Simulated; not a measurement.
# NiFe, a composed functional: a self-consistent calculation at fixed positions

Program: an electronic-structure code (development build), plane waves with its own PAW datasets. The cell is a known structure type with other elements put in, then strained and with its atoms displaced. It was generated, and needn't be a real material.

## Input

Lengths are in Å, energies in eV and positions fractional. Keys for the starting density, mixing and convergence are left out.

```yaml
crystal:
  lattice:
    - [2.815776, 0.00329, -0.001404]
    - [0.00329, 2.816501, 0.000575]
    - [-0.001404, 0.000575, 2.82603]
  atoms:
    - { symbol: Ni, position: [0.982146, 0.923384, 0.986115], spin: 2.0 }
    - { symbol: Fe, position: [0.509986, 0.493348, 0.432482], spin: -4.0 }
kpoints:
  mp_grid: { grid: [4, 4, 4], shift: [0, 0, 0] }
magnetization:
  spin_polarized: true
scf:
  occupations: { method: fermi_dirac }
hamiltonian:
  pseudopotentials: { kind: paw }
  xc:
    exchange: hjs_pbesol
    correlation: pbesol
    exx: { coeff: 0.171, omega: 0.166 }
basis:
  ecutwfc: 420
```

## Result

The hybrid ran on the mesh above. Its free energy and density were then corrected to a 6×6×6 mesh, by adding the change that a PBEsol run showed between the two meshes.

- Free energy: -10264.2736 eV per cell, -5132.1368 eV per atom (its zero depends on the PAW datasets)
- Valence electrons: 34
- k-points at the start of the run: 36
- Spin: collinear
- Total spin moment of the cell: about -3.5 μB

Electrons near each atom are the smooth valence density's integral over a sphere (radii in Å: Ni 1.38, Fe 1.40). The spheres may overlap, only waves up to 11 Å⁻¹ are summed, and the values aren't ionic charges. The spin moments are the program's own, from other spheres that don't overlap.

| Atom | Electrons | Spin moment, μB |
|---|---|---|
| Ni 1 | 18.11 | -0.83 |
| Fe 2 | 15.90 | -3.16 |

Long-wave Fourier components of the smooth valence density, as its integral over the cell times exp(-iG·r), in electrons:

| h k l | d, Å | Re | Im |
|---|---|---|---|
| 0 0 1 | 2.826 | 3.21 | -3.39 |
| 0 1 0 | 2.817 | 0.77 | 5.70 |
| 1 0 0 | 2.816 | 2.22 | 2.18 |
| 1 0 -1 | 1.996 | 17.8 | -3.63 |
| 0 1 1 | 1.995 | 16.2 | 9.36 |
| 0 1 -1 | 1.994 | 17.3 | 0.91 |
| 1 0 1 | 1.994 | 18.0 | 5.01 |
| 1 1 0 | 1.994 | 16.9 | 5.66 |
| 1 -1 0 | 1.989 | 18.0 | -4.62 |
| 1 1 -1 | 1.629 | 1.49 | 7.03 |
| 1 1 1 | 1.629 | 0.54 | 2.78 |
| 1 -1 -1 | 1.627 | 1.95 | -0.42 |
| 1 -1 1 | 1.626 | 1.91 | -4.46 |
| 0 0 2 | 1.413 | 10.7 | 5.29 |

This state isn't known to be the ground state.
